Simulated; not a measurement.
# Co4B4, r2SCAN: a self-consistent calculation at fixed positions

Program: an electronic-structure code (development build), plane waves with its own PAW datasets. The cell is a known structure type with other elements put in, then strained and with its atoms displaced. It was generated, and needn't be a real material.

## Input

Lengths are in Å, energies in eV and positions fractional. Keys for the starting density, mixing and convergence are left out.

```yaml
crystal:
  lattice:
    - [3.930552, 0.007393, 0.005015]
    - [0.009818, 5.255942, -0.006092]
    - [0.003858, -0.003529, 3.059181]
  atoms:
    - { symbol: Co, position: [0.142004, 0.191825, 0.240056] }
    - { symbol: Co, position: [0.873612, 0.824159, 0.79216] }
    - { symbol: Co, position: [0.626152, 0.325964, 0.743548] }
    - { symbol: Co, position: [0.389886, 0.675279, 0.255292] }
    - { symbol: B, position: [0.70345, 0.039815, 0.353678] }
    - { symbol: B, position: [0.361872, 0.961452, 0.75199] }
    - { symbol: B, position: [0.140929, 0.444067, 0.752827] }
    - { symbol: B, position: [0.887559, 0.525415, 0.239581] }
kpoints:
  mp_grid: { grid: [5, 4, 6], shift: [0.0, 0.5, 0.5] }
magnetization:
  spin_polarized: false
scf:
  occupations: { method: fermi_dirac }
  lower_state_search: "off"
hamiltonian:
  pseudopotentials: { kind: paw }
  xc: r2scan
basis:
  ecutwfc: 500
```

## Result

- Free energy: -21153.4702 eV per cell, -2644.1838 eV per atom (its zero depends on the PAW datasets)
- Energy extrapolated to zero smearing: -21153.4260 eV per cell
- Valence electrons: 80
- k-points at the start of the run: 60
- Spin: not polarised

Electrons near each atom are the smooth valence density's integral over a sphere (radii in Å: Co 1.39, B 1.15). The spheres may overlap, only waves up to 11 Å⁻¹ are summed, and the values aren't ionic charges.

| Atom | Electrons |
|---|---|
| Co 1 | 17.85 |
| Co 2 | 17.68 |
| Co 3 | 17.73 |
| Co 4 | 17.49 |
| B 5 | 3.38 |
| B 6 | 3.13 |
| B 7 | 3.35 |
| B 8 | 3.29 |

Long-wave Fourier components of the smooth valence density, as the integral over the cell of the density times exp(-iG·r), in electrons:

| h k l | d, Å | Re | Im |
|---|---|---|---|
| 0 1 0 | 5.256 | -1.58 | -1.01 |
| 1 0 0 | 3.930 | -1.15 | 0.27 |
| 1 1 0 | 3.153 | 10.4 | -0.12 |
| 1 -1 0 | 3.142 | 14.4 | 1.06 |
| 0 0 1 | 3.059 | 2.46 | -0.12 |
| 0 1 -1 | 2.647 | 1.41 | 1.23 |
| 0 1 1 | 2.641 | 1.19 | 3.46 |
| 0 2 0 | 2.628 | -25.7 | 2.09 |
| 1 0 1 | 2.417 | -25.3 | 1.67 |
| 1 0 -1 | 2.411 | 31.9 | 0.12 |
| 1 1 1 | 2.196 | -27.2 | 3.58 |
| 1 -1 1 | 2.196 | 29.4 | -2.27 |
| 1 1 -1 | 2.195 | 23.1 | -0.54 |
| 1 2 0 | 2.188 | -21.5 | 3.39 |

This state isn't known to be the ground state. Spin polarisation was switched off, and a magnetic state may lie much lower.
